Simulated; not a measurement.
# Na6Co2O6, a composed functional: a self-consistent calculation at fixed positions

Program: an electronic-structure code (development build), plane waves with its own PAW datasets. The cell is strained, with displaced atoms. It was generated, and needn't be a real material.

## Input

Lengths are in Å, energies in eV and positions fractional. Keys for the starting density, mixing and convergence are left out.

```yaml
crystal:
  lattice:
    - [5.644809, 0.060288, 0.056711]
    - [0.543565, 5.794291, 0.122448]
    - [0.164074, 2.810959, 5.524019]
  atoms:
    - { symbol: Na, position: [0.441473, 0.264639, 0.753393] }
    - { symbol: Na, position: [0.557861, 0.753128, 0.236424] }
    - { symbol: Co, position: [0.374499, 0.196905, 0.297875] }
    - { symbol: Co, position: [0.693329, 0.79698, 0.709346] }
    - { symbol: Na, position: [0.828503, 0.247628, 0.030023] }
    - { symbol: Na, position: [0.153154, 0.774812, 0.96887] }
    - { symbol: O, position: [0.308999, 0.926646, 0.624853] }
    - { symbol: O, position: [0.687635, 0.055257, 0.378592] }
    - { symbol: O, position: [0.25999, 0.458112, 0.321152] }
    - { symbol: O, position: [0.751504, 0.542006, 0.63809] }
    - { symbol: O, position: [0.232527, 0.096236, 0.079502] }
    - { symbol: O, position: [0.72488, 0.911256, 0.892099] }
    - { symbol: Na, position: [0.058128, 0.756415, 0.462314] }
    - { symbol: Na, position: [0.923853, 0.256307, 0.534047] }
kpoints:
  mp_grid: { grid: [3, 4, 4], shift: [0.0, 0.0, 0.5] }
magnetization:
  spin_polarized: false
scf:
  occupations: { method: fermi_dirac }
  lower_state_search: "off"
hamiltonian:
  pseudopotentials: { kind: paw }
  xc: { exchange: r2scan, correlation: pbe }
basis:
  ecutwfc: 500
```

## Result

- Free energy: -22605.2355 eV per cell, -1614.6597 eV per atom (its zero depends on the PAW datasets)
- Energy extrapolated to zero smearing: -22605.0531 eV per cell
- Valence electrons: 124
- k-points at the start of the run: 24
- Spin: not polarised

Electrons near each atom are the smooth valence density's integral over a sphere (radii in Å: Na 1.40, Co 1.39, O 0.95). The spheres may overlap, only waves up to 11 Å⁻¹ are summed, and the values aren't ionic charges.

| Atom | Electrons |
|---|---|
| Na 1 | 8.51 |
| Na 2 | 8.51 |
| Co 3 | 17.87 |
| Co 4 | 18.44 |
| Na 5 | 8.57 |
| Na 6 | 8.61 |
| O 7 | 5.62 |
| O 8 | 5.73 |
| O 9 | 5.79 |
| O 10 | 5.78 |
| O 11 | 5.64 |
| O 12 | 5.88 |
| Na 13 | 8.53 |
| Na 14 | 8.48 |

Long-wave Fourier components of the smooth valence density, as its integral over the cell times exp(-iG·r), in electrons:

| h k l | d, Å | Re | Im |
|---|---|---|---|
| 1 0 0 | 5.614 | -12.9 | 4.60 |
| 0 0 1 | 5.464 | -12.2 | 0.36 |
| 0 1 1 | 5.125 | -15.0 | -0.14 |
| 0 1 0 | 5.106 | 19.0 | 0.55 |
| 1 1 0 | 3.974 | -20.2 | 4.68 |
| 1 1 1 | 3.962 | 15.9 | -3.61 |
| 1 0 -1 | 3.936 | 24.1 | -6.50 |
| 1 0 1 | 3.896 | -22.9 | 1.85 |
| 1 -1 -1 | 3.630 | -2.49 | -2.16 |
| 1 -1 0 | 3.608 | 6.11 | -4.68 |
| 0 1 2 | 3.090 | 5.97 | 1.48 |
| 0 1 -1 | 3.077 | 20.8 | -0.22 |
| 0 2 1 | 2.895 | -21.2 | -0.12 |
| 2 0 0 | 2.807 | -20.2 | 2.72 |

This state isn't known to be the ground state.
